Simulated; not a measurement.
# Pb4O2F2Cl2, PBE: a self-consistent calculation at fixed positions

Program: an electronic-structure code (development build), plane waves with its own PAW datasets. The cell is strained, with displaced atoms. It was generated, and needn't be a real material.

## Input

Lengths are in Å, energies in eV and positions fractional. Keys for the starting density, mixing and convergence are left out.

```yaml
crystal:
  lattice:
    - [-5.927837, -0.112409, -0.023205]
    - [-0.112409, -5.979887, 0.077911]
    - [0.08164, 2.904542, 6.404731]
  atoms:
    - { symbol: Pb, position: [0.808809, 0.873336, 0.199826], spin: 0.1 }
    - { symbol: Pb, position: [0.232008, 0.415267, 0.323568], spin: 0.1 }
    - { symbol: Pb, position: [0.777105, 0.607762, 0.73914], spin: 0.1 }
    - { symbol: Pb, position: [0.243276, 0.09951, 0.70062], spin: 0.1 }
    - { symbol: O, position: [0.017391, 0.238323, 0.541875], spin: 0.1 }
    - { symbol: O, position: [0.952194, 0.742015, 0.50558], spin: 0.1 }
    - { symbol: F, position: [0.520473, 0.243486, 0.485084], spin: 0.1 }
    - { symbol: F, position: [0.462441, 0.791646, 0.510483], spin: 0.1 }
    - { symbol: Cl, position: [0.731758, 0.2078, 0.992248], spin: 0.1 }
    - { symbol: Cl, position: [0.151279, 0.775824, 0.987635], spin: 0.1 }
kpoints:
  mp_grid: { grid: [3, 4, 3], shift: [0.0, 0.0, 0.5] }
magnetization:
  spin_polarized: true
scf:
  occupations: { method: fermi_dirac, width: 0.0211 }
hamiltonian:
  pseudopotentials: { kind: paw }
  xc: pbe
basis:
  ecutwfc: 420
total_charge: 1.0
```

## Result

- Free energy: -52543.9242 eV per cell, -5254.3924 eV per atom (its zero depends on the PAW datasets)
- Energy extrapolated to zero smearing: -52543.9220 eV per cell
- Valence electrons: 95
- k-points at the start of the run: 19
- Spin: collinear
- Total spin moment of the cell: about 1.0 μB

Electrons near each atom are the smooth valence density's integral over a sphere (radii in Å: Pb 1.40, O 0.95, F 0.96, Cl 1.28). The spheres may overlap, only waves up to 11 Å⁻¹ are summed, and the values aren't ionic charges. The spin moments are the program's own, from other spheres that don't overlap.

| Atom | Electrons | Spin moment, μB |
|---|---|---|
| Pb 1 | 11.80 | 0.01 |
| Pb 2 | 11.72 | 0.01 |
| Pb 3 | 11.78 | 0.00 |
| Pb 4 | 11.88 | 0.04 |
| O 5 | 5.52 | 0.26 |
| O 6 | 5.42 | 0.38 |
| F 7 | 6.62 | 0.02 |
| F 8 | 6.65 | 0.04 |
| Cl 9 | 6.12 | 0.06 |
| Cl 10 | 6.25 | 0.01 |

Long-wave Fourier components of the smooth valence density, as its integral over the cell times exp(-iG·r), in electrons:

| h k l | d, Å | Re | Im |
|---|---|---|---|
| 0 0 1 | 6.442 | -18.5 | 3.52 |
| 1 0 0 | 5.925 | 8.50 | 0.73 |
| 0 1 0 | 5.476 | 3.15 | 2.57 |
| 0 1 -1 | 5.367 | 3.01 | 5.00 |
| 1 0 -1 | 4.380 | 4.97 | 10.5 |
| 1 0 1 | 4.342 | 4.86 | 9.81 |
| 1 1 0 | 4.085 | -14.8 | 5.72 |
| 1 1 -1 | 4.054 | -16.9 | 9.02 |
| 1 -1 0 | 3.961 | 12.9 | -6.48 |
| 1 -1 1 | 3.905 | 16.9 | -3.57 |
| 0 1 1 | 3.532 | 4.81 | 6.33 |
| 0 1 -2 | 3.444 | -0.08 | 9.52 |
| 0 0 2 | 3.221 | 2.04 | -5.35 |
| 1 1 1 | 3.054 | 35.3 | 2.49 |

This state isn't known to be the ground state.
